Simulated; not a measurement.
# Hf2CdZn3, r2SCAN: a self-consistent calculation at fixed positions

Program: an electronic-structure code (development build), plane waves with its own PAW datasets. The cell is a crystal's, with a point defect. It was generated, and needn't be a real material.

## Input

Lengths are in Å, energies in eV and positions fractional. Keys for the starting density, mixing and convergence are left out.

```yaml
crystal:
  lattice:
    - [-0.092935, 3.838054, 3.799091]
    - [3.745984, 0.033497, 3.672659]
    - [3.796822, 3.762461, -0.017341]
  atoms:
    - { symbol: Hf, position: [0.028514, 0.947392, 0.032792] }
    - { symbol: Hf, position: [0.260903, 0.185818, 0.234161] }
    - { symbol: Cd, position: [0.621109, 0.562325, 0.62957] }
    - { symbol: Zn, position: [0.13909, 0.595078, 0.626278] }
    - { symbol: Zn, position: [0.64092, 0.639716, 0.11246] }
    - { symbol: Zn, position: [0.625952, 0.085944, 0.642511] }
kpoints:
  mp_grid: { grid: [4, 4, 4], shift: [0.0, 0.5, 0.0] }
magnetization:
  spin_polarized: false
scf:
  occupations: { method: fermi_dirac }
  lower_state_search: "off"
hamiltonian:
  pseudopotentials: { kind: paw }
  xc: r2scan
basis:
  ecutwfc: 500
```

## Result

- Free energy: -49711.4635 eV per cell, -8285.2439 eV per atom (its zero depends on the PAW datasets)
- Energy extrapolated to zero smearing: -49711.3705 eV per cell
- Valence electrons: 108
- k-points at the start of the run: 32
- Spin: not polarised

Electrons near each atom are the smooth valence density's integral over a sphere (radii in Å: Hf 1.40, Cd 1.40, Zn 1.40). The spheres may overlap, only waves up to 11 Å⁻¹ are summed, and the values aren't ionic charges.

| Atom | Electrons |
|---|---|
| Hf 1 | 23.83 |
| Hf 2 | 23.85 |
| Cd 3 | 19.08 |
| Zn 4 | 11.46 |
| Zn 5 | 11.50 |
| Zn 6 | 11.50 |

Long-wave Fourier components of the smooth valence density, as its integral over the cell times exp(-iG·r), in electrons:

| h k l | d, Å | Re | Im |
|---|---|---|---|
| 1 0 0 | 4.480 | 0.52 | -6.40 |
| 0 0 1 | 4.362 | 5.84 | -4.97 |
| 1 1 1 | 4.337 | -1.90 | 11.1 |
| 0 1 0 | 4.284 | 6.97 | 1.88 |
| 0 1 1 | 3.816 | 8.40 | -12.0 |
| 1 0 1 | 3.782 | -1.51 | -14.0 |
| 1 1 0 | 3.741 | 2.09 | -8.18 |
| 1 0 -1 | 2.723 | 36.7 | 1.29 |
| 1 -1 0 | 2.700 | 32.5 | -15.6 |
| 2 1 1 | 2.699 | 26.8 | -3.72 |
| 1 1 2 | 2.672 | 25.3 | 0.74 |
| 0 1 -1 | 2.623 | 32.2 | 17.9 |
| 1 2 1 | 2.622 | 24.7 | 4.99 |
| 1 -1 -1 | 2.332 | 28.9 | 15.5 |

This state isn't known to be the ground state.
